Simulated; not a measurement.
# Sr2H2I2, r2SCAN: a self-consistent calculation at fixed positions

Program: an electronic-structure code (development build), plane waves with its own PAW datasets. The cell is strained, with displaced atoms. It was generated, and needn't be a real material.

## Input

Lengths are in Å, energies in eV and positions fractional. Keys for the starting density, mixing and convergence are left out.

```yaml
crystal:
  lattice:
    - [4.237326, 0.063082, 0.001289]
    - [0.063082, 4.201887, -0.039765]
    - [0.002491, -0.076873, 8.244851]
  atoms:
    - { symbol: Sr, position: [0.022866, 0.499892, 0.192632] }
    - { symbol: Sr, position: [0.483201, 0.962994, 0.834562] }
    - { symbol: H, position: [0.015806, 0.003065, 0.018041] }
    - { symbol: H, position: [0.504715, 0.434259, 0.025494] }
    - { symbol: I, position: [0.07824, 0.495891, 0.684269] }
    - { symbol: I, position: [0.487941, 0.960069, 0.286827] }
kpoints:
  mp_grid: { grid: [4, 4, 3], shift: [0.5, 0.0, 0.5] }
magnetization:
  spin_polarized: false
scf:
  occupations: { method: methfessel_paxton, width: 0.2795 }
  lower_state_search: "off"
hamiltonian:
  pseudopotentials: { kind: paw }
  xc: r2scan
basis:
  ecutwfc: 500
```

## Result

- Free energy: -22204.8565 eV per cell, -3700.8094 eV per atom (its zero depends on the PAW datasets)
- Energy extrapolated to zero smearing: -22204.8565 eV per cell
- Valence electrons: 56
- k-points at the start of the run: 24
- Spin: not polarised

Electrons near each atom are the smooth valence density's integral over a sphere (radii in Å: Sr 1.40, H 0.66, I 1.40). The spheres may overlap, only waves up to 11 Å⁻¹ are summed, and the values aren't ionic charges.

| Atom | Electrons |
|---|---|
| Sr 1 | 8.11 |
| Sr 2 | 8.06 |
| H 3 | 0.65 |
| H 4 | 0.65 |
| I 5 | 15.24 |
| I 6 | 15.28 |

Long-wave Fourier components of the smooth valence density, as its integral over the cell times exp(-iG·r), in electrons:

| h k l | d, Å | Re | Im |
|---|---|---|---|
| 0 0 1 | 8.244 | -0.36 | -1.85 |
| 1 0 0 | 4.236 | -1.52 | -8.76 |
| 0 1 0 | 4.200 | -0.51 | 3.92 |
| 0 0 2 | 4.122 | -25.8 | -2.82 |
| 0 1 -1 | 3.771 | 1.04 | 11.8 |
| 1 0 1 | 3.769 | 1.71 | 12.9 |
| 1 0 -1 | 3.766 | -6.47 | -9.28 |
| 0 1 1 | 3.714 | 4.98 | -12.3 |
| 1 1 0 | 3.028 | -26.2 | 0.64 |
| 0 1 -2 | 2.970 | 1.82 | -21.7 |
| 1 0 2 | 2.956 | -1.39 | -13.2 |
| 1 0 -2 | 2.953 | 4.93 | 22.4 |
| 1 -1 0 | 2.939 | -25.8 | 7.47 |
| 0 1 2 | 2.914 | -2.81 | 15.5 |

This state isn't known to be the ground state.
